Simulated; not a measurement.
# ReN2F6, r2SCAN: a self-consistent calculation at fixed positions

Program: an electronic-structure code (development build), plane waves with its own PAW datasets. The cell is strained, with displaced atoms. It was generated, and needn't be a real material.

## Input

Lengths are in Å, energies in eV and positions fractional. Keys for the starting density, mixing and convergence are left out.

```yaml
crystal:
  lattice:
    - [3.131715, 5.347933, 0.117091]
    - [-3.178043, 5.37468, 0.001585]
    - [0.08987, 0.053311, 4.789723]
  atoms:
    - { symbol: Re, position: [0.98224, 0.002531, 0.990536] }
    - { symbol: "N", position: [0.651907, 0.702321, 0.698314] }
    - { symbol: "N", position: [0.349163, 0.312945, 0.283329] }
    - { symbol: F, position: [0.305975, 0.826606, 0.238136] }
    - { symbol: F, position: [0.837035, 0.344353, 0.216496] }
    - { symbol: F, position: [0.86559, 0.83244, 0.22176] }
    - { symbol: F, position: [0.15003, 0.173586, 0.792663] }
    - { symbol: F, position: [0.168134, 0.680763, 0.761865] }
    - { symbol: F, position: [0.698541, 0.155408, 0.769431] }
kpoints:
  mp_grid: { grid: [4, 4, 4], shift: [0.5, 0.0, 0.5] }
magnetization:
  spin_polarized: false
scf:
  occupations: { method: fermi_dirac, width: 0.0121 }
  lower_state_search: "off"
hamiltonian:
  pseudopotentials: { kind: paw }
  xc: r2scan
basis:
  ecutwfc: 500
```

## Result

- Free energy: -16487.1746 eV per cell, -1831.9083 eV per atom (its zero depends on the PAW datasets)
- Energy extrapolated to zero smearing: -16487.1668 eV per cell
- Valence electrons: 67
- k-points at the start of the run: 32
- Spin: not polarised

Electrons near each atom are the smooth valence density's integral over a sphere (radii in Å: Re 1.40, N 1.02, F 0.96). The spheres may overlap, only waves up to 11 Å⁻¹ are summed, and the values aren't ionic charges.

| Atom | Electrons |
|---|---|
| Re 1 | 13.45 |
| N 2 | 3.92 |
| N 3 | 3.92 |
| F 4 | 6.57 |
| F 5 | 6.57 |
| F 6 | 6.66 |
| F 7 | 6.60 |
| F 8 | 6.59 |
| F 9 | 6.65 |

Long-wave Fourier components of the smooth valence density, as its integral over the cell times exp(-iG·r), in electrons:

| h k l | d, Å | Re | Im |
|---|---|---|---|
| 0 1 0 | 5.457 | 15.2 | 0.73 |
| 1 0 0 | 5.414 | 17.0 | 0.76 |
| 1 1 0 | 5.360 | 16.6 | 1.29 |
| 0 0 1 | 4.786 | 14.7 | 0.44 |
| 1 0 1 | 3.666 | 14.7 | 1.36 |
| 0 1 -1 | 3.636 | 7.22 | -3.80 |
| 1 1 1 | 3.611 | 7.76 | 0.41 |
| 0 1 1 | 3.562 | 14.2 | 0.08 |
| 1 1 -1 | 3.531 | 13.5 | 0.01 |
| 1 0 -1 | 3.511 | 9.74 | 0.94 |
| 1 -1 0 | 3.153 | 3.15 | 1.06 |
| 1 2 0 | 3.121 | 3.18 | 4.03 |
| 2 1 0 | 3.097 | 4.34 | 1.05 |
| 0 2 0 | 2.729 | -12.7 | 0.73 |

This state isn't known to be the ground state.
